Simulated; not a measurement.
# O3Sr2Cu, r2SCAN: a self-consistent calculation at fixed positions

Program: an electronic-structure code (development build), plane waves with its own PAW datasets. The cell is disordered. It was generated, and needn't be a real material.

## Input

Lengths are in Å, energies in eV and positions fractional. Keys for the starting density, mixing and convergence are left out.

```yaml
crystal:
  lattice:
    - [4.049589, -0.377116, -0.49276]
    - [-0.226065, 5.157547, -0.832029]
    - [-0.45425, -0.269177, 4.506324]
  atoms:
    - { symbol: O, position: [0.23003, 0.600454, 0.345827] }
    - { symbol: Sr, position: [0.685358, 0.672533, 0.090974] }
    - { symbol: Sr, position: [0.013598, 0.250975, 0.572489] }
    - { symbol: Cu, position: [0.369181, 0.122947, 0.109333] }
    - { symbol: O, position: [0.197211, 0.788382, 0.722321] }
    - { symbol: O, position: [0.546705, 0.492278, 0.53401] }
kpoints:
  mp_grid: { grid: [5, 4, 4], shift: [0.5, 0.0, 0.5] }
magnetization:
  spin_polarized: false
scf:
  occupations: { method: fermi_dirac }
  lower_state_search: "off"
hamiltonian:
  pseudopotentials: { kind: paw }
  xc: r2scan
basis:
  ecutwfc: 500
```

## Result

- Free energy: -15443.5113 eV per cell, -2573.9185 eV per atom (its zero depends on the PAW datasets)
- Energy extrapolated to zero smearing: -15443.4574 eV per cell
- Valence electrons: 57
- k-points at the start of the run: 40
- Spin: not polarised

Electrons near each atom are the smooth valence density's integral over a sphere (radii in Å: O 0.95, Sr 1.40, Cu 1.40). The spheres may overlap, only waves up to 11 Å⁻¹ are summed, and the values aren't ionic charges.

| Atom | Electrons |
|---|---|
| O 1 | 5.58 |
| Sr 2 | 8.21 |
| Sr 3 | 8.18 |
| Cu 4 | 18.48 |
| O 5 | 5.53 |
| O 6 | 5.63 |

Long-wave Fourier components of the smooth valence density, as its integral over the cell times exp(-iG·r), in electrons:

| h k l | d, Å | Re | Im |
|---|---|---|---|
| 0 1 0 | 5.038 | 0.38 | -4.46 |
| 0 0 1 | 4.299 | 3.59 | -9.09 |
| 1 0 0 | 3.947 | -9.85 | -15.1 |
| 0 1 -1 | 3.753 | 17.6 | 1.10 |
| 1 -1 0 | 3.394 | 3.23 | -11.3 |
| 1 0 -1 | 3.343 | -6.75 | -12.2 |
| 0 1 1 | 2.936 | 7.91 | -4.68 |
| 1 1 0 | 2.882 | -6.94 | -5.57 |
| 1 1 -1 | 2.849 | -21.3 | -14.3 |
| 1 -1 -1 | 2.726 | 7.53 | -12.0 |
| 1 0 1 | 2.607 | -12.7 | 5.64 |
| 1 -1 1 | 2.607 | -4.01 | -16.2 |
| 0 2 0 | 2.519 | -3.89 | -17.8 |
| 0 2 -1 | 2.449 | 12.7 | -7.27 |

This state isn't known to be the ground state.
